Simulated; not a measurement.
# O2Na5SeNiCdN2Cl2, a composed functional: a self-consistent calculation at fixed positions

Program: an electronic-structure code (development build), plane waves with its own PAW datasets. The cell is a stack of two films. It was generated, and needn't be a real material.

## Input

Lengths are in Å, energies in eV and positions fractional. Keys for the starting density, mixing and convergence are left out.

```yaml
crystal:
  lattice:
    - [4.207109, -0.004294, 0.012971]
    - [0.008258, -8.175586, -0.057412]
    - [0.02821, 0.064933, 9.314237]
  atoms:
    - { symbol: O, position: [0.362427, 0.64776, 0.121428] }
    - { symbol: O, position: [0.451024, 0.232521, 0.162208] }
    - { symbol: Na, position: [0.399399, 0.672022, 0.407771] }
    - { symbol: Na, position: [0.907646, 0.682648, 0.14272] }
    - { symbol: Na, position: [0.425851, 0.180917, 0.406737] }
    - { symbol: Na, position: [0.922402, 0.179722, 0.133289] }
    - { symbol: Se, position: [0.904674, 0.918293, 0.385354] }
    - { symbol: Na, position: [0.406979, 0.938324, 0.137251] }
    - { symbol: Ni, position: [0.450589, 0.451033, 0.116453] }
    - { symbol: Cd, position: [0.337834, 0.016335, 0.65246] }
    - { symbol: "N", position: [0.34336, 0.780104, 0.651659] }
    - { symbol: "N", position: [0.358563, 0.256473, 0.667185] }
    - { symbol: Cl, position: [0.842134, 0.017564, 0.827084] }
    - { symbol: Cl, position: [0.848183, 0.503784, 0.881685] }
kpoints:
  mp_grid: { grid: [4, 3, 2], shift: [0.0, 0.0, 0.0] }
magnetization:
  spin_polarized: true
scf:
  occupations: { method: fermi_dirac }
hamiltonian:
  pseudopotentials: { kind: paw }
  xc: { exchange: slater, correlation: pbe }
total_charge: 1
basis:
  ecutwfc: 420
```

## Result

- Free energy: -30302.5717 eV per cell, -2164.4694 eV per atom (its zero depends on the PAW datasets)
- Energy extrapolated to zero smearing: -30302.4703 eV per cell
- Valence electrons: 134
- k-points at the start of the run: 14
- Spin: collinear
- Total spin moment of the cell: about 2.6 μB

Electrons near each atom are the smooth valence density's integral over a sphere (radii in Å: O 0.95, Na 1.40, Se 1.40, Ni 1.38, Cd 1.40, N 1.02, Cl 1.28). The spheres may overlap, only waves up to 11 Å⁻¹ are summed, and the values aren't ionic charges. The spin moments are the program's own, from other spheres that don't overlap.

| Atom | Electrons | Spin moment, μB |
|---|---|---|
| O 1 | 5.64 | 0.41 |
| O 2 | 5.53 | 0.30 |
| Na 3 | 8.24 | -0.01 |
| Na 4 | 8.68 | 0.00 |
| Na 5 | 8.35 | 0.01 |
| Na 6 | 8.51 | 0.00 |
| Se 7 | 14.83 | -0.05 |
| Na 8 | 8.28 | 0.00 |
| Ni 9 | 18.27 | 1.33 |
| Cd 10 | 19.17 | -0.01 |
| N 11 | 4.30 | -1.53 |
| N 12 | 4.27 | 1.52 |
| Cl 13 | 6.05 | -0.01 |
| Cl 14 | 5.92 | 0.37 |

Long-wave Fourier components of the smooth valence density, as its integral over the cell times exp(-iG·r), in electrons:

| h k l | d, Å | Re | Im |
|---|---|---|---|
| 0 0 1 | 9.313 | 2.96 | -25.7 |
| 0 1 0 | 8.175 | 20.8 | 1.64 |
| 0 1 -1 | 6.187 | -34.9 | -21.1 |
| 0 1 1 | 6.102 | -25.9 | 8.05 |
| 0 0 2 | 4.657 | -8.31 | -34.5 |
| 1 0 0 | 4.207 | -25.8 | -19.0 |
| 0 2 0 | 4.088 | 16.4 | -7.09 |
| 0 1 -2 | 4.071 | -0.52 | -1.57 |
| 0 1 2 | 4.022 | -19.2 | 7.99 |
| 1 0 1 | 3.843 | 7.46 | 16.2 |
| 1 0 -1 | 3.825 | -4.48 | 7.05 |
| 0 2 -1 | 3.762 | 6.05 | -13.7 |
| 1 1 0 | 3.744 | 7.67 | 6.56 |
| 1 -1 0 | 3.738 | 12.2 | -14.5 |

This state isn't known to be the ground state.
